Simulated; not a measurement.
# In10I10PbF6Zn, a composed functional: a self-consistent calculation at fixed positions

Program: an electronic-structure code (development build), plane waves with its own PAW datasets. The cell is a stack of two films. It was generated, and needn't be a real material.

## Input

Lengths are in Å, energies in eV and positions fractional. Keys for the starting density, mixing and convergence are left out.

```yaml
crystal:
  lattice:
    - [4.939648, 0.007434, 0.000112]
    - [-2.461366, 5.640682, -0.019084]
    - [0.000699, -0.104561, 30.917397]
  atoms:
    - { symbol: In, position: [0.431793, 0.99765, 0.041844] }
    - { symbol: In, position: [0.448343, 0.000412, 0.211352] }
    - { symbol: In, position: [0.433402, 0.982429, 0.381245] }
    - { symbol: In, position: [0.430393, 0.003503, 0.54874] }
    - { symbol: In, position: [0.419412, 0.997322, 0.718841] }
    - { symbol: In, position: [0.22948, 0.596369, 0.127032] }
    - { symbol: In, position: [0.203784, 0.573812, 0.296674] }
    - { symbol: In, position: [0.237518, 0.587254, 0.463275] }
    - { symbol: In, position: [0.228692, 0.584803, 0.636376] }
    - { symbol: In, position: [0.215963, 0.590941, 0.804701] }
    - { symbol: I, position: [0.687977, 0.504798, 0.041928] }
    - { symbol: I, position: [0.680288, 0.500111, 0.209746] }
    - { symbol: I, position: [0.685551, 0.493655, 0.381361] }
    - { symbol: I, position: [0.690201, 0.502438, 0.551823] }
    - { symbol: I, position: [0.693189, 0.496508, 0.719727] }
    - { symbol: I, position: [0.97364, 0.073307, 0.126667] }
    - { symbol: I, position: [0.973779, 0.074176, 0.296894] }
    - { symbol: I, position: [0.966963, 0.068462, 0.465704] }
    - { symbol: I, position: [0.972295, 0.074286, 0.632944] }
    - { symbol: I, position: [0.979529, 0.071491, 0.802039] }
    - { symbol: Pb, position: [0.415462, 0.774112, 0.869005] }
    - { symbol: F, position: [0.804084, 0.827186, 0.9627] }
    - { symbol: F, position: [0.280763, 0.921252, 0.920227] }
    - { symbol: F, position: [0.855868, 0.998193, 0.881868] }
    - { symbol: F, position: [0.388797, 0.437583, 0.900609] }
    - { symbol: F, position: [0.896285, 0.355466, 0.942508] }
    - { symbol: F, position: [0.32662, 0.262515, 0.977912] }
    - { symbol: Zn, position: [0.101766, 0.134479, 0.929244] }
kpoints:
  mp_grid: { grid: [4, 3, 1], shift: [0.5, 0.0, 0.0] }
magnetization:
  spin_polarized: false
scf:
  occupations: { method: cold, width: 0.0461 }
  lower_state_search: "off"
hamiltonian:
  pseudopotentials: { kind: paw }
  xc: { exchange: r2scan, correlation: pbesol }
basis:
  ecutwfc: 500
```

## Result

- Free energy: -151720.5755 eV per cell, -5418.5920 eV per atom (its zero depends on the PAW datasets)
- Energy extrapolated to zero smearing: -151720.5724 eV per cell
- Valence electrons: 368
- k-points at the start of the run: 6
- Spin: not polarised

Electrons near each atom are the smooth valence density's integral over a sphere (radii in Å: In 1.40, I 1.40, Pb 1.40, F 0.96, Zn 1.40). The spheres may overlap, only waves up to 11 Å⁻¹ are summed, and the values aren't ionic charges.

| Atom | Electrons |
|---|---|
| In 1 | 11.12 |
| In 2 | 11.27 |
| In 3 | 11.27 |
| In 4 | 11.28 |
| In 5 | 11.27 |
| In 6 | 11.23 |
| In 7 | 11.28 |
| In 8 | 11.26 |
| In 9 | 11.26 |
| In 10 | 11.58 |
| I 11 | 14.95 |
| I 12 | 15.13 |
| I 13 | 15.12 |
| I 14 | 15.13 |
| I 15 | 15.12 |
| I 16 | 15.11 |
| I 17 | 15.13 |
| I 18 | 15.12 |
| I 19 | 15.12 |
| I 20 | 15.10 |
| Pb 21 | 12.22 |
| F 22 | 6.64 |
| F 23 | 6.78 |
| F 24 | 6.81 |
| F 25 | 6.71 |
| F 26 | 6.63 |
| F 27 | 6.69 |
| Zn 28 | 12.10 |

Long-wave Fourier components of the smooth valence density, as its integral over the cell times exp(-iG·r), in electrons:

| h k l | d, Å | Re | Im |
|---|---|---|---|
| 0 0 1 | 30.917 | 10.8 | 8.27 |
| 0 0 2 | 15.458 | 4.58 | 12.6 |
| 0 0 3 | 10.306 | -2.66 | 11.6 |
| 0 0 4 | 7.729 | -9.25 | 10.4 |
| 0 0 5 | 6.183 | -9.42 | 6.84 |
| 0 1 0 | 5.644 | 13.7 | -4.58 |
| 0 1 -1 | 5.559 | 12.9 | -11.8 |
| 0 1 1 | 5.546 | 6.37 | 5.53 |
| 0 1 -2 | 5.314 | 6.05 | -20.6 |
| 0 1 2 | 5.290 | 0.06 | 4.65 |
| 0 0 6 | 5.153 | -13.6 | 1.44 |
| 0 1 -3 | 4.965 | -13.4 | -24.0 |
| 0 1 3 | 4.936 | -2.45 | -2.37 |
| 0 1 -4 | 4.573 | -20.2 | -14.7 |

This state isn't known to be the ground state.
